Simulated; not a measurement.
# O10K2Sm2C2, a composed functional: a self-consistent calculation at fixed positions

Program: an electronic-structure code (development build), plane waves with its own PAW datasets. The cell is a known structure type with other elements put in, at an estimated volume. It was generated, and needn't be a real material.

## Input

Lengths are in Å, energies in eV and positions fractional. Keys for the starting density, mixing and convergence are left out.

```yaml
crystal:
  lattice:
    - [5.230259, 0.0, 0.0]
    - [-2.615129, 4.529538, 0.0]
    - [0.0, 0.0, 10.100873]
  atoms:
    - { symbol: O, position: [0.3333, 0.6667, 0.447] }
    - { symbol: O, position: [0.6666, 0.3333, 0.947] }
    - { symbol: O, position: [0.3333, 0.6667, 0.053] }
    - { symbol: O, position: [0.6667, 0.3334, 0.553] }
    - { symbol: K, position: [0.0, 0.0, 0.0] }
    - { symbol: K, position: [0.0, 0.0, 0.5] }
    - { symbol: Sm, position: [0.3333, 0.6667, 0.25] }
    - { symbol: Sm, position: [0.6666, 0.3333, 0.75] }
    - { symbol: O, position: [0.812, 0.624, 0.25] }
    - { symbol: O, position: [0.188, 0.812, 0.75] }
    - { symbol: O, position: [0.376, 0.188, 0.25] }
    - { symbol: O, position: [0.188, 0.376, 0.75] }
    - { symbol: O, position: [0.812, 0.188, 0.25] }
    - { symbol: O, position: [0.624, 0.812, 0.75] }
    - { symbol: C, position: [0.6667, 0.3333, 0.25] }
    - { symbol: C, position: [0.3334, 0.6667, 0.75] }
kpoints:
  mp_grid: { grid: [4, 4, 2], shift: [0.0, 0.0, 0.0] }
magnetization:
  spin_polarized: false
scf:
  occupations: { method: methfessel_paxton, width: 0.0926 }
hamiltonian:
  pseudopotentials: { kind: paw }
  xc: { exchange: r2scan, correlation: pbesol }
basis:
  ecutwfc: 500
```

## Result

- Free energy: -25829.6566 eV per cell, -1614.3535 eV per atom (its zero depends on the PAW datasets)
- Energy extrapolated to zero smearing: -25829.6506 eV per cell
- Valence electrons: 118
- k-points at the start of the run: 20
- Spin: not polarised

Electrons near each atom are the smooth valence density's integral over a sphere (radii in Å: O 0.95, K 1.40, Sm 1.40, C 1.06). The spheres may overlap, only waves up to 11 Å⁻¹ are summed, and the values aren't ionic charges.

| Atom | Electrons |
|---|---|
| O 1 | 5.53 |
| O 2 | 5.53 |
| O 3 | 5.53 |
| O 4 | 5.53 |
| K 5 | 7.81 |
| K 6 | 7.81 |
| Sm 7 | 13.95 |
| Sm 8 | 13.95 |
| O 9 | 5.92 |
| O 10 | 5.92 |
| O 11 | 5.92 |
| O 12 | 5.92 |
| O 13 | 5.93 |
| O 14 | 5.92 |
| C 15 | 5.61 |
| C 16 | 5.61 |

Long-wave Fourier components of the smooth valence density, as its integral over the cell times exp(-iG·r), in electrons:

| h k l | d, Å | Re | Im |
|---|---|---|---|
| 0 0 2 | 5.050 | -31.8 | 0.00 |
| 0 1 0 | 4.529 | -11.2 | 0.00 |
| 1 0 0 | 4.529 | -11.2 | 0.00 |
| 1 -1 0 | 4.529 | -11.2 | -0.01 |
| 0 1 1 | 4.133 | 8.49 | 0.00 |
| 0 1 -1 | 4.133 | -8.48 | 0.00 |
| 1 0 1 | 4.133 | -8.49 | -0.01 |
| 1 0 -1 | 4.133 | 8.48 | 0.01 |
| 1 -1 1 | 4.133 | 8.48 | 0.01 |
| 1 -1 -1 | 4.133 | -8.48 | -0.01 |
| 0 1 2 | 3.372 | 14.8 | 0.00 |
| 0 1 -2 | 3.372 | 14.8 | 0.00 |
| 1 0 2 | 3.372 | 14.8 | -0.01 |
| 1 0 -2 | 3.372 | 14.8 | 0.01 |

This state isn't known to be the ground state.
